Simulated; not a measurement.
# C2Ag2, a composed functional: a self-consistent calculation at fixed positions

Program: an electronic-structure code (development build), plane waves with its own PAW datasets. The cell is a known structure type with other elements put in, at an estimated volume. It was generated, and needn't be a real material.

## Input

Lengths are in Å, energies in eV and positions fractional. Keys for the starting density, mixing and convergence are left out.

```yaml
crystal:
  lattice:
    - [-2.041714, 2.700967, 3.038196]
    - [4.083429, 0.0, 0.0]
    - [2.041714, 2.700967, -3.038196]
  atoms:
    - { symbol: C, position: [0.1269, 0.0, 0.1269] }
    - { symbol: C, position: [0.8731, 0.0, 0.8731] }
    - { symbol: Ag, position: [0.736, 0.236, 0.264] }
    - { symbol: Ag, position: [0.264, 0.764, 0.736] }
kpoints:
  mp_grid: { grid: [3, 3, 3], shift: [0, 0, 0] }
magnetization:
  spin_polarized: false
scf:
  occupations: { method: fermi_dirac }
hamiltonian:
  pseudopotentials: { kind: paw }
  xc:
    exchange: pbe
    correlation: pbe
    exx: { coeff: 0.278, omega: 0.176 }
basis:
  ecutwfc: 420
```

## Result

The hybrid ran on the mesh above. Its free energy and density were then corrected to a 5×5×5 mesh, by adding the change that a PBE run showed between the two meshes.

- Free energy: -15685.8651 eV per cell, -3921.4663 eV per atom (its zero depends on the PAW datasets)
- Valence electrons: 46
- k-points at the start of the run: 8
- Spin: not polarised

Electrons near each atom are the smooth valence density's integral over a sphere (radii in Å: C 1.06, Ag 1.40). The spheres may overlap, only waves up to 11 Å⁻¹ are summed, and the values aren't ionic charges.

| Atom | Electrons |
|---|---|
| C 1 | 3.88 |
| C 2 | 3.88 |
| Ag 3 | 17.92 |
| Ag 4 | 17.92 |

Long-wave Fourier components of the smooth valence density, as its integral over the cell times exp(-iG·r), in electrons:

| h k l | d, Å | Re | Im |
|---|---|---|---|
| 0 0 1 | 4.037 | 1.46 | 0.00 |
| 1 0 0 | 4.037 | 1.46 | 0.00 |
| 0 1 0 | 3.389 | 7.62 | 0.00 |
| 1 -1 -1 | 3.389 | 7.62 | 0.00 |
| 0 1 1 | 3.257 | -23.3 | 0.00 |
| 1 -1 0 | 3.257 | -23.3 | 0.00 |
| 1 0 -1 | 3.038 | -20.5 | 0.00 |
| 1 0 1 | 2.701 | 23.3 | 0.00 |
| 1 -1 -2 | 2.222 | 21.0 | 0.00 |
| 2 -1 -1 | 2.222 | 21.0 | 0.00 |
| 0 1 -1 | 2.222 | 21.0 | 0.00 |
| 1 1 0 | 2.222 | 21.0 | 0.00 |
| 0 1 2 | 2.112 | 1.58 | 0.00 |
| 1 -1 1 | 2.112 | 1.58 | 0.00 |

This state isn't known to be the ground state.
